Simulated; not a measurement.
# Pb2Ga6Rb4, PBE: a self-consistent calculation at fixed positions

Program: an electronic-structure code (development build), plane waves with its own PAW datasets. The cell is a known structure type with other elements put in, then strained and with its atoms displaced. It was generated, and needn't be a real material.

## Input

Lengths are in Å, energies in eV and positions fractional. Keys for the starting density, mixing and convergence are left out.

```yaml
crystal:
  lattice:
    - [5.655204, 3.950068, 0.014968]
    - [5.746821, -4.082566, -0.049225]
    - [0.019, -0.051489, -6.395337]
  atoms:
    - { symbol: Pb, position: [0.089568, 0.916289, 0.744354] }
    - { symbol: Pb, position: [0.910887, 0.089607, 0.250318] }
    - { symbol: Ga, position: [0.118533, 0.128921, 0.997735] }
    - { symbol: Ga, position: [0.877406, 0.884756, 0.500385] }
    - { symbol: Ga, position: [0.878542, 0.873191, 4.6e-05] }
    - { symbol: Ga, position: [0.117025, 0.126492, 0.50053] }
    - { symbol: Ga, position: [0.395472, 0.611191, 0.809445] }
    - { symbol: Ga, position: [0.606256, 0.392646, 0.310768] }
    - { symbol: Rb, position: [0.479402, 0.195475, 0.747646] }
    - { symbol: Rb, position: [0.522642, 0.809264, 0.25051] }
    - { symbol: Rb, position: [0.797997, 0.518917, 0.74603] }
    - { symbol: Rb, position: [0.18858, 0.482313, 0.24878] }
kpoints:
  mp_grid: { grid: [3, 3, 3], shift: [0.5, 0.0, 0.5] }
magnetization:
  spin_polarized: false
scf:
  occupations: { method: fermi_dirac }
  lower_state_search: "off"
hamiltonian:
  pseudopotentials: { kind: paw }
  xc: pbe
basis:
  ecutwfc: 420
```

## Result

- Free energy: -59561.7850 eV per cell, -4963.4821 eV per atom (its zero depends on the PAW datasets)
- Energy extrapolated to zero smearing: -59561.7187 eV per cell
- Valence electrons: 142
- k-points at the start of the run: 14
- Spin: not polarised

Electrons near each atom are the smooth valence density's integral over a sphere (radii in Å: Pb 1.40, Ga 1.40, Rb 1.40). The spheres may overlap, only waves up to 11 Å⁻¹ are summed, and the values aren't ionic charges.

| Atom | Electrons |
|---|---|
| Pb 1 | 13.07 |
| Pb 2 | 13.07 |
| Ga 3 | 12.67 |
| Ga 4 | 12.84 |
| Ga 5 | 12.61 |
| Ga 6 | 12.86 |
| Ga 7 | 12.03 |
| Ga 8 | 12.03 |
| Rb 9 | 7.57 |
| Rb 10 | 7.57 |
| Rb 11 | 7.60 |
| Rb 12 | 7.58 |

Long-wave Fourier components of the smooth valence density, as its integral over the cell times exp(-iG·r), in electrons:

| h k l | d, Å | Re | Im |
|---|---|---|---|
| 0 1 0 | 6.637 | 26.4 | -0.90 |
| 1 0 0 | 6.495 | 26.5 | 0.83 |
| 0 0 1 | 6.395 | -0.80 | 0.26 |
| 1 1 0 | 5.700 | 34.7 | -0.97 |
| 0 1 1 | 4.643 | -14.3 | 5.75 |
| 1 0 -1 | 4.579 | -14.0 | -4.60 |
| 0 1 -1 | 4.567 | 12.6 | 5.10 |
| 1 0 1 | 4.535 | 13.5 | -5.49 |
| 1 1 1 | 4.267 | -0.17 | 0.59 |
| 1 1 -1 | 4.243 | -2.49 | -0.68 |
| 1 -1 0 | 4.015 | 50.1 | 1.48 |
| 1 2 0 | 3.466 | -15.1 | 0.55 |
| 1 -1 -1 | 3.425 | -16.6 | 5.87 |
| 2 1 0 | 3.405 | -15.0 | 0.28 |

This state isn't known to be the ground state.
